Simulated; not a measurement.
# Sb10Li4, PBE: a self-consistent calculation at fixed positions

Program: an electronic-structure code (development build), plane waves with its own PAW datasets. The cell is a known structure type with other elements put in, then strained and with its atoms displaced. It was generated, and needn't be a real material.

## Input

Lengths are in Å, energies in eV and positions fractional. Keys for the starting density, mixing and convergence are left out.

```yaml
crystal:
  lattice:
    - [10.668564, 0.019744, -0.161331]
    - [0.019744, 10.691142, -0.18881]
    - [-0.049071, -0.057429, 3.251506]
  atoms:
    - { symbol: Sb, position: [0.285288, 0.438344, 0.00129] }
    - { symbol: Sb, position: [0.558163, 0.289096, 0.989739] }
    - { symbol: Sb, position: [0.712391, 0.580115, 0.01507] }
    - { symbol: Sb, position: [0.433768, 0.722877, 0.001772] }
    - { symbol: Sb, position: [0.806136, 0.088437, 0.980399] }
    - { symbol: Sb, position: [0.065485, 0.200191, 0.02705] }
    - { symbol: Sb, position: [0.197698, 0.938065, 0.001443] }
    - { symbol: Sb, position: [0.914733, 0.787482, 0.983976] }
    - { symbol: Li, position: [0.1675, 0.663487, 0.51277] }
    - { symbol: Li, position: [0.331994, 0.159576, 0.498941] }
    - { symbol: Li, position: [0.842404, 0.31736, 0.475631] }
    - { symbol: Li, position: [0.667248, 0.819655, 0.507289] }
    - { symbol: Sb, position: [0.011182, 0.509358, 0.006528] }
    - { symbol: Sb, position: [0.495729, 0.003034, 0.999166] }
kpoints:
  mp_grid: { grid: [2, 2, 6], shift: [0.0, 0.5, 0.5] }
magnetization:
  spin_polarized: false
scf:
  occupations: { method: fermi_dirac }
  lower_state_search: "off"
hamiltonian:
  pseudopotentials: { kind: paw }
  xc: pbe
basis:
  ecutwfc: 420
```

## Result

- Free energy: -65665.7113 eV per cell, -4690.4079 eV per atom (its zero depends on the PAW datasets)
- Energy extrapolated to zero smearing: -65665.5912 eV per cell
- Valence electrons: 162
- k-points at the start of the run: 12
- Spin: not polarised

Electrons near each atom are the smooth valence density's integral over a sphere (radii in Å: Sb 1.40, Li 1.40). The spheres may overlap, only waves up to 11 Å⁻¹ are summed, and the values aren't ionic charges.

| Atom | Electrons |
|---|---|
| Sb 1 | 12.96 |
| Sb 2 | 12.94 |
| Sb 3 | 12.96 |
| Sb 4 | 12.96 |
| Sb 5 | 12.98 |
| Sb 6 | 12.99 |
| Sb 7 | 12.95 |
| Sb 8 | 12.97 |
| Li 9 | 2.55 |
| Li 10 | 2.54 |
| Li 11 | 2.51 |
| Li 12 | 2.54 |
| Sb 13 | 13.04 |
| Sb 14 | 13.02 |

Long-wave Fourier components of the smooth valence density, as its integral over the cell times exp(-iG·r), in electrons:

| h k l | d, Å | Re | Im |
|---|---|---|---|
| 0 1 0 | 10.686 | 1.57 | 0.48 |
| 1 0 0 | 10.665 | 2.14 | -0.73 |
| 1 1 0 | 7.560 | -5.81 | -0.94 |
| 1 -1 0 | 7.538 | -2.72 | 0.82 |
| 0 2 0 | 5.343 | 5.56 | -6.75 |
| 2 0 0 | 5.332 | 10.5 | 1.87 |
| 1 2 0 | 4.783 | 22.9 | -12.5 |
| 2 1 0 | 4.777 | -13.1 | 0.30 |
| 1 -2 0 | 4.771 | -16.9 | -3.26 |
| 2 -1 0 | 4.766 | 19.2 | 5.18 |
| 2 2 0 | 3.780 | -21.6 | -4.02 |
| 2 -2 0 | 3.769 | -22.4 | -5.77 |
| 0 3 0 | 3.562 | -4.47 | -1.84 |
| 3 0 0 | 3.555 | -9.36 | -1.69 |

This state isn't known to be the ground state.
